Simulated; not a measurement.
# TiNaSe2, r2SCAN with spin-orbit coupling: a self-consistent calculation at fixed positions

Program: an electronic-structure code (development build), plane waves with its own PAW datasets. The cell is a known structure type with other elements put in, at an estimated volume. It was generated, and needn't be a real material.

## Input

Lengths are in Å, energies in eV and positions fractional. Keys for the starting density, mixing and convergence are left out.

```yaml
crystal:
  lattice:
    - [1.805555, 3.12731, 0.0]
    - [-1.805555, 3.12731, 0.0]
    - [-1.805555, 1.042433, 7.141023]
  atoms:
    - { symbol: Ti, position: [0.0, 0.0, 0.0] }
    - { symbol: Na, position: [0.5, 0.0, 0.5] }
    - { symbol: Se, position: [0.274, 0.452, 0.822] }
    - { symbol: Se, position: [0.726, 0.548, 0.178] }
kpoints:
  mp_grid: { grid: [6, 6, 3], shift: [0.0, 0.0, 0.5] }
magnetization:
  noncollinear: true
  spin_orbit: true
scf:
  occupations: { method: fermi_dirac }
hamiltonian:
  pseudopotentials: { kind: paw_fr }
  xc: r2scan
basis:
  ecutwfc: 500
```

## Result

- Free energy: -14946.3869 eV per cell, -3736.5967 eV per atom (its zero depends on the PAW datasets)
- Energy extrapolated to zero smearing: -14946.3423 eV per cell
- Valence electrons: 53
- k-points at the start of the run: 108 (the crystal's symmetry wasn't imposed)
- Spin: spinor wavefunctions, with every site's spin moment under 0.01 μB

Electrons near each atom are the smooth valence density's integral over a sphere (radii in Å: Ti 1.40, Na 1.40, Se 1.40). The spheres may overlap, only waves up to 11 Å⁻¹ are summed, and the values aren't ionic charges.

| Atom | Electrons |
|---|---|
| Ti 1 | 11.32 |
| Na 2 | 8.24 |
| Se 3 | 15.38 |
| Se 4 | 15.38 |

Long-wave Fourier components of the smooth valence density, as its integral over the cell times exp(-iG·r), in electrons:

| h k l | d, Å | Re | Im |
|---|---|---|---|
| 0 0 1 | 7.141 | 15.5 | 0.00 |
| 0 0 2 | 3.571 | 0.17 | 0.00 |
| 0 1 1 | 3.095 | -2.60 | 0.00 |
| 1 0 0 | 3.095 | -2.60 | 0.00 |
| 1 1 0 | 3.095 | -2.60 | 0.00 |
| 0 1 0 | 3.002 | -7.00 | 0.00 |
| 1 0 -1 | 3.002 | -7.00 | 0.00 |
| 1 1 1 | 3.002 | -7.00 | 0.00 |
| 0 1 2 | 2.701 | 29.8 | 0.00 |
| 1 0 1 | 2.701 | 29.8 | 0.00 |
| 1 1 -1 | 2.701 | 29.8 | 0.00 |
| 0 1 -1 | 2.526 | -13.1 | 0.00 |
| 1 0 -2 | 2.526 | -13.1 | 0.00 |
| 1 1 2 | 2.526 | -13.1 | 0.00 |

A later search on this cell and these settings reached a state 13 meV per atom lower, so the state above isn't the ground state.
